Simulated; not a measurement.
# Sn2S2Ni3, PBE: a self-consistent calculation at fixed positions

Program: an electronic-structure code (development build), plane waves with its own PAW datasets. The cell matches entry 1524229 of the Crystallography Open Database, at 0.999 times its volume per atom.

## Input

Lengths are in Å, energies in eV and positions fractional. Keys for the starting density, mixing and convergence are left out.

```yaml
crystal:
  lattice:
    - [5.402169, 0.0, 0.0]
    - [2.645373, 4.710144, 0.0]
    - [2.645373, 1.548305, 4.448392]
  atoms:
    - { symbol: Sn, position: [0.5, 0.5, 0.5] }
    - { symbol: S, position: [0.215, 0.215, 0.215] }
    - { symbol: S, position: [0.785, 0.785, 0.785] }
    - { symbol: Sn, position: [0.0, 0.0, 0.0] }
    - { symbol: Ni, position: [0.0, 0.5, 0.5] }
    - { symbol: Ni, position: [0.5, 0.0, 0.5] }
    - { symbol: Ni, position: [0.5, 0.5, 0.0] }
kpoints:
  mp_grid: { grid: [4, 4, 4], shift: [0.5, 0.5, 0.5] }
magnetization:
  spin_polarized: false
scf:
  occupations: { method: fermi_dirac }
  lower_state_search: "off"
hamiltonian:
  pseudopotentials: { kind: paw }
  xc: pbe
basis:
  ecutwfc: 420
```

## Result

- Free energy: -31374.3507 eV per cell, -4482.0501 eV per atom (its zero depends on the PAW datasets)
- Energy extrapolated to zero smearing: -31374.2889 eV per cell
- Valence electrons: 94
- k-points at the start of the run: 10
- Spin: not polarised

Electrons near each atom are the smooth valence density's integral over a sphere (radii in Å: Sn 1.40, S 1.32, Ni 1.38). The spheres may overlap, only waves up to 11 Å⁻¹ are summed, and the values aren't ionic charges.

| Atom | Electrons |
|---|---|
| Sn 1 | 12.26 |
| S 2 | 5.50 |
| S 3 | 5.50 |
| Sn 4 | 12.24 |
| Ni 5 | 18.00 |
| Ni 6 | 18.00 |
| Ni 7 | 18.00 |

Long-wave Fourier components of the smooth valence density, as its integral over the cell times exp(-iG·r), in electrons:

| h k l | d, Å | Re | Im |
|---|---|---|---|
| 0 1 0 | 4.448 | -13.9 | 0.00 |
| 1 0 0 | 4.448 | -13.9 | 0.00 |
| 0 0 1 | 4.448 | -13.9 | 0.00 |
| 1 1 1 | 4.388 | 42.0 | 0.00 |
| 1 1 0 | 3.839 | -2.10 | 0.00 |
| 0 1 1 | 3.839 | -2.10 | 0.00 |
| 1 0 1 | 3.839 | -2.10 | 0.00 |
| 0 1 -1 | 2.729 | 6.19 | 0.00 |
| 1 -1 0 | 2.729 | 6.19 | 0.00 |
| 1 0 -1 | 2.729 | 6.19 | 0.00 |
| 1 2 1 | 2.701 | 4.52 | 0.00 |
| 1 1 2 | 2.701 | 4.52 | 0.00 |
| 2 1 1 | 2.701 | 4.52 | 0.00 |
| 1 -1 1 | 2.326 | 35.8 | 0.00 |

This state isn't known to be the ground state.
